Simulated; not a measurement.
# Na2Mn2Cl6, PBE: a self-consistent calculation at fixed positions

Program: an electronic-structure code (development build), plane waves with its own PAW datasets. The cell is disordered. It was generated, and needn't be a real material.

## Input

Lengths are in Å, energies in eV and positions fractional. Keys for the starting density, mixing and convergence are left out.

```yaml
crystal:
  lattice:
    - [5.456421, 0.50733, -0.761859]
    - [-0.383443, 7.068908, 0.215884]
    - [0.936947, -0.220586, 6.118396]
  atoms:
    - { symbol: Na, position: [0.764933, 0.735196, 0.035332] }
    - { symbol: Na, position: [0.381819, 0.130099, 0.911402] }
    - { symbol: Mn, position: [0.626691, 0.844018, 0.537979] }
    - { symbol: Mn, position: [0.663564, 0.345407, 0.30531] }
    - { symbol: Cl, position: [0.252666, 0.823758, 0.226963] }
    - { symbol: Cl, position: [0.941908, 0.511363, 0.638893] }
    - { symbol: Cl, position: [0.883898, 0.153747, 0.708647] }
    - { symbol: Cl, position: [0.245714, 0.145944, 0.435191] }
    - { symbol: Cl, position: [0.147793, 0.470537, 0.257792] }
    - { symbol: Cl, position: [0.410409, 0.503718, 0.674911] }
kpoints:
  mp_grid: { grid: [3, 3, 3], shift: [0.5, 0.0, 0.0] }
magnetization:
  spin_polarized: false
scf:
  occupations: { method: fermi_dirac }
  lower_state_search: "off"
hamiltonian:
  pseudopotentials: { kind: paw }
  xc: pbe
basis:
  ecutwfc: 420
```

## Result

- Free energy: -17242.4002 eV per cell, -1724.2400 eV per atom (its zero depends on the PAW datasets)
- Energy extrapolated to zero smearing: -17241.9316 eV per cell
- Valence electrons: 90
- k-points at the start of the run: 14
- Spin: not polarised

Electrons near each atom are the smooth valence density's integral over a sphere (radii in Å: Na 1.40, Mn 1.40, Cl 1.28). The spheres may overlap, only waves up to 11 Å⁻¹ are summed, and the values aren't ionic charges.

| Atom | Electrons |
|---|---|
| Na 1 | 8.15 |
| Na 2 | 8.15 |
| Mn 3 | 13.69 |
| Mn 4 | 13.68 |
| Cl 5 | 6.15 |
| Cl 6 | 6.14 |
| Cl 7 | 6.14 |
| Cl 8 | 6.14 |
| Cl 9 | 6.14 |
| Cl 10 | 6.11 |

Long-wave Fourier components of the smooth valence density, as its integral over the cell times exp(-iG·r), in electrons:

| h k l | d, Å | Re | Im |
|---|---|---|---|
| 0 1 0 | 7.078 | -3.70 | -2.72 |
| 0 0 1 | 6.193 | -16.0 | -5.45 |
| 1 0 0 | 5.529 | -12.8 | 9.81 |
| 0 1 -1 | 4.693 | 3.64 | -5.45 |
| 0 1 1 | 4.629 | 0.24 | 8.36 |
| 1 1 0 | 4.431 | -13.5 | -4.54 |
| 1 -1 0 | 4.287 | 0.96 | -3.05 |
| 1 0 1 | 4.146 | 3.10 | -4.58 |
| 1 0 -1 | 4.103 | 5.18 | -7.06 |
| 1 1 -1 | 3.604 | -1.56 | 15.2 |
| 1 1 1 | 3.603 | -2.83 | -5.70 |
| 1 -1 1 | 3.552 | -9.26 | -6.06 |
| 0 2 0 | 3.539 | -8.41 | 8.53 |
| 1 -1 -1 | 3.498 | 15.9 | -20.7 |

This state isn't known to be the ground state.
